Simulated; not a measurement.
# B2Cu6, LDA +U: a self-consistent calculation at fixed positions

Program: an electronic-structure code (development build), plane waves with its own PAW datasets. The cell is a known structure type with other elements put in, at an estimated volume. It was generated, and needn't be a real material.

## Input

Lengths are in Å, energies in eV and positions fractional. Keys for the starting density, mixing and convergence are left out.

```yaml
crystal:
  lattice:
    - [4.42191843, 0.0, 0.0]
    - [0.0, 4.42191843, 0.0]
    - [0.0, 0.0, 4.42191843]
  atoms:
    - { symbol: B, position: [0.0, 0.0, 0.0] }
    - { symbol: B, position: [0.5, 0.5, 0.5] }
    - { symbol: Cu, position: [0.25, 0.0, 0.5], spin: 1, spin_axis: [0.51178, 0.75845, -0.40352] }
    - { symbol: Cu, position: [0.5, 0.75, 0.0], spin: 1, spin_axis: [0.93244, 0.22736, -0.28084] }
    - { symbol: Cu, position: [0.75, 0.0, 0.5], spin: 1, spin_axis: [0.387, -0.58207, -0.71514] }
    - { symbol: Cu, position: [0.5, 0.25, 0.0], spin: 1, spin_axis: [0.50876, 0.7645, 0.39584] }
    - { symbol: Cu, position: [0.0, 0.5, 0.75], spin: 1, spin_axis: [0.12093, -0.89001, -0.43961] }
    - { symbol: Cu, position: [0.0, 0.5, 0.25], spin: 1, spin_axis: [0.273, 0.42653, 0.86229] }
kpoints:
  mp_grid: { grid: [4, 4, 4], shift: [0.0, 0.0, 0.0] }
magnetization:
  noncollinear: true
  spin_orbit: false
scf:
  occupations: { method: fermi_dirac, width: 0.0502 }
hamiltonian:
  pseudopotentials: { kind: paw }
  xc: lda
  hubbard:
    projectors: all-electron-ortho-atomic
    sites: [{ species: Cu, l: d, u: 6.69, j: 0.48 }]
basis:
  ecutwfc: 420
```

## Result

- Free energy: -39625.3096 eV per cell, -4953.1637 eV per atom (its zero depends on the PAW datasets)
- Energy extrapolated to zero smearing: -39625.2889 eV per cell
- Valence electrons: 120
- k-points at the start of the run: 64
- Spin: spinor wavefunctions, with every site's spin moment under 0.01 μB

Electrons near each atom are the smooth valence density's integral over a sphere (radii in Å: B 1.15, Cu 1.40). The spheres may overlap, only waves up to 11 Å⁻¹ are summed, and the values aren't ionic charges.

| Atom | Electrons |
|---|---|
| B 1 | 2.42 |
| B 2 | 2.42 |
| Cu 3 | 18.88 |
| Cu 4 | 18.88 |
| Cu 5 | 18.88 |
| Cu 6 | 18.88 |
| Cu 7 | 18.88 |
| Cu 8 | 18.88 |

Eigenvalues of the Hubbard occupation matrices (spin and orbital together):

- Cu 3 3d: 0.97 0.97 0.98 0.98 0.98 0.98 0.98 0.98 0.99 0.99
- Cu 4 3d: 0.97 0.97 0.98 0.98 0.98 0.98 0.98 0.98 0.99 0.99
- Cu 5 3d: 0.97 0.97 0.98 0.98 0.98 0.98 0.98 0.98 0.99 0.99
- Cu 6 3d: 0.97 0.97 0.98 0.98 0.98 0.98 0.98 0.98 0.99 0.99
- Cu 7 3d: 0.97 0.97 0.98 0.98 0.98 0.98 0.98 0.98 0.99 0.99
- Cu 8 3d: 0.97 0.97 0.98 0.98 0.98 0.98 0.98 0.98 0.99 0.99

Long-wave Fourier components of the smooth valence density, as its integral over the cell times exp(-iG·r), in electrons:

| h k l | d, Å | Re | Im |
|---|---|---|---|
| 0 1 1 | 3.127 | -27.1 | 0.00 |
| 0 1 -1 | 3.127 | -27.1 | 0.00 |
| 1 0 1 | 3.127 | -27.1 | 0.00 |
| 1 0 -1 | 3.127 | -27.1 | 0.00 |
| 1 1 0 | 3.127 | -27.1 | 0.00 |
| 1 -1 0 | 3.127 | -27.1 | 0.00 |
| 0 0 2 | 2.211 | 25.7 | 0.00 |
| 0 2 0 | 2.211 | 25.7 | 0.00 |
| 2 0 0 | 2.211 | 25.7 | 0.00 |
| 0 1 2 | 1.978 | 45.2 | 0.00 |
| 0 1 -2 | 1.978 | 45.2 | 0.00 |
| 0 2 1 | 1.978 | -45.2 | 0.00 |
| 0 2 -1 | 1.978 | -45.2 | 0.00 |
| 1 0 2 | 1.978 | -45.2 | 0.00 |

This state isn't known to be the ground state.
